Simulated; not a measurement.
# Ge8Ca4Zn7Hg, RPBE: a self-consistent calculation at fixed positions

Program: an electronic-structure code (development build), plane waves with its own PAW datasets. The cell is a crystal's, with a point defect. It was generated, and needn't be a real material.

## Input

Lengths are in Å, energies in eV and positions fractional. Keys for the starting density, mixing and convergence are left out.

```yaml
crystal:
  lattice:
    - [1.829152, 6.294346, 5.108489]
    - [8.674082, -0.184818, -0.311587]
    - [2.323071, 2.251096, -5.478217]
  atoms:
    - { symbol: Ge, position: [0.199861, 0.101541, 0.420785] }
    - { symbol: Ge, position: [0.201158, 0.599838, 0.403254] }
    - { symbol: Ge, position: [0.698955, 0.348827, 0.925526] }
    - { symbol: Ge, position: [0.700279, 0.857665, 0.895849] }
    - { symbol: Ge, position: [0.30862, 0.166028, 0.060102] }
    - { symbol: Ge, position: [0.307744, 0.646972, 0.080937] }
    - { symbol: Ge, position: [0.809828, 0.414651, 0.571996] }
    - { symbol: Ge, position: [0.810184, 0.900063, 0.603788] }
    - { symbol: Ca, position: [0.999286, 0.001751, 0.010507] }
    - { symbol: Ca, position: [0.991791, 0.491481, 0.012624] }
    - { symbol: Ca, position: [0.497937, 0.242904, 0.500063] }
    - { symbol: Ca, position: [0.518151, 0.744498, 0.492836] }
    - { symbol: Zn, position: [0.370067, 0.444729, 0.863263] }
    - { symbol: Zn, position: [0.377387, 0.934452, 0.882858] }
    - { symbol: Zn, position: [0.87911, 0.180211, 0.364602] }
    - { symbol: Zn, position: [0.884085, 0.681172, 0.395598] }
    - { symbol: Zn, position: [0.11963, 0.317716, 0.613326] }
    - { symbol: Zn, position: [0.130253, 0.820319, 0.61152] }
    - { symbol: Hg, position: [0.632537, 0.046997, 0.119447] }
    - { symbol: Zn, position: [0.618342, 0.569402, 0.112443] }
kpoints:
  mp_grid: { grid: [3, 3, 3], shift: [0.5, 0.0, 0.0] }
magnetization:
  spin_polarized: false
scf:
  occupations: { method: fermi_dirac }
  lower_state_search: "off"
hamiltonian:
  pseudopotentials: { kind: paw }
  xc: rpbe
basis:
  ecutwfc: 420
```

## Result

- Free energy: -78793.5441 eV per cell, -3939.6772 eV per atom (its zero depends on the PAW datasets)
- Energy extrapolated to zero smearing: -78793.4521 eV per cell
- Valence electrons: 256
- k-points at the start of the run: 14
- Spin: not polarised

Electrons near each atom are the smooth valence density's integral over a sphere (radii in Å: Ge 1.40, Ca 1.40, Zn 1.40, Hg 1.40). The spheres may overlap, only waves up to 11 Å⁻¹ are summed, and the values aren't ionic charges.

| Atom | Electrons |
|---|---|
| Ge 1 | 13.09 |
| Ge 2 | 13.13 |
| Ge 3 | 13.10 |
| Ge 4 | 13.31 |
| Ge 5 | 13.10 |
| Ge 6 | 13.15 |
| Ge 7 | 13.09 |
| Ge 8 | 13.28 |
| Ca 9 | 8.41 |
| Ca 10 | 8.41 |
| Ca 11 | 8.39 |
| Ca 12 | 8.40 |
| Zn 13 | 11.33 |
| Zn 14 | 11.29 |
| Zn 15 | 11.30 |
| Zn 16 | 11.30 |
| Zn 17 | 11.34 |
| Zn 18 | 11.26 |
| Hg 19 | 18.83 |
| Zn 20 | 11.29 |

Long-wave Fourier components of the smooth valence density, as its integral over the cell times exp(-iG·r), in electrons:

| h k l | d, Å | Re | Im |
|---|---|---|---|
| 1 0 0 | 7.851 | -3.84 | 5.85 |
| 0 1 0 | 7.685 | 6.05 | -0.98 |
| 1 1 0 | 6.463 | -5.18 | 6.61 |
| 0 1 1 | 5.941 | 2.90 | -4.92 |
| 0 0 1 | 5.633 | 5.04 | -3.22 |
| 1 0 -1 | 5.331 | -41.1 | 3.21 |
| 1 -1 -1 | 4.925 | -8.65 | -1.26 |
| 1 -1 0 | 4.858 | -3.20 | 6.88 |
| 1 1 1 | 4.569 | 2.90 | 2.36 |
| 0 2 1 | 4.117 | -38.6 | -2.47 |
| 1 0 1 | 4.072 | -44.3 | 4.66 |
| 1 1 -1 | 3.983 | -1.02 | 7.20 |
| 2 1 0 | 3.972 | -0.64 | -7.93 |
| 2 0 0 | 3.925 | -41.0 | -2.01 |

This state isn't known to be the ground state.
